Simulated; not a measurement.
# CaTiO3, PBE: a self-consistent calculation at fixed positions

Program: an electronic-structure code (development build), plane waves with its own PAW datasets. The cell matches entry 1567490 of the Crystallography Open Database, at 0.979 times its volume per atom.

## Input

Lengths are in Å, energies in eV and positions fractional. Keys for the starting density, mixing and convergence are left out.

```yaml
crystal:
  lattice:
    - [3.86898844, 0.0, 0.0]
    - [0.0, 3.86898844, 0.0]
    - [0.0, 0.0, 3.86898844]
  atoms:
    - { symbol: Ca, position: [0.0, 0.0, 0.0] }
    - { symbol: Ti, position: [0.5, 0.5, 0.5] }
    - { symbol: O, position: [0.0, 0.5, 0.5] }
    - { symbol: O, position: [0.5, 0.0, 0.5] }
    - { symbol: O, position: [0.5, 0.5, 0.0] }
kpoints:
  mp_grid: { grid: [5, 5, 5], shift: [0.5, 0.5, 0.5] }
magnetization:
  spin_polarized: false
scf:
  occupations: { method: methfessel_paxton, width: 0.1124 }
  lower_state_search: "off"
hamiltonian:
  pseudopotentials: { kind: paw }
  xc: pbe
basis:
  ecutwfc: 420
```

## Result

- Free energy: -6026.8247 eV per cell, -1205.3649 eV per atom (its zero depends on the PAW datasets)
- Energy extrapolated to zero smearing: -6026.8247 eV per cell
- Valence electrons: 40
- k-points at the start of the run: 10
- Spin: not polarised

Electrons near each atom are the smooth valence density's integral over a sphere (radii in Å: Ca 1.40, Ti 1.40, O 0.95). The spheres may overlap, only waves up to 11 Å⁻¹ are summed, and the values aren't ionic charges.

| Atom | Electrons |
|---|---|
| Ca 1 | 8.35 |
| Ti 2 | 12.23 |
| O 3 | 5.74 |
| O 4 | 5.74 |
| O 5 | 5.74 |

Long-wave Fourier components of the smooth valence density, as its integral over the cell times exp(-iG·r), in electrons:

| h k l | d, Å | Re | Im |
|---|---|---|---|
| 0 0 1 | 3.869 | -6.91 | 0.00 |
| 0 1 0 | 3.869 | -6.91 | 0.00 |
| 1 0 0 | 3.869 | -6.91 | 0.00 |
| 0 1 1 | 2.736 | 7.55 | 0.00 |
| 0 1 -1 | 2.736 | 7.55 | 0.00 |
| 1 0 1 | 2.736 | 7.55 | 0.00 |
| 1 0 -1 | 2.736 | 7.55 | 0.00 |
| 1 1 0 | 2.736 | 7.55 | 0.00 |
| 1 -1 0 | 2.736 | 7.55 | 0.00 |
| 1 1 1 | 2.234 | 9.22 | 0.00 |
| 1 1 -1 | 2.234 | 9.22 | 0.00 |
| 1 -1 1 | 2.234 | 9.22 | 0.00 |
| 1 -1 -1 | 2.234 | 9.22 | 0.00 |
| 0 0 2 | 1.935 | 16.7 | 0.00 |

This state isn't known to be the ground state.
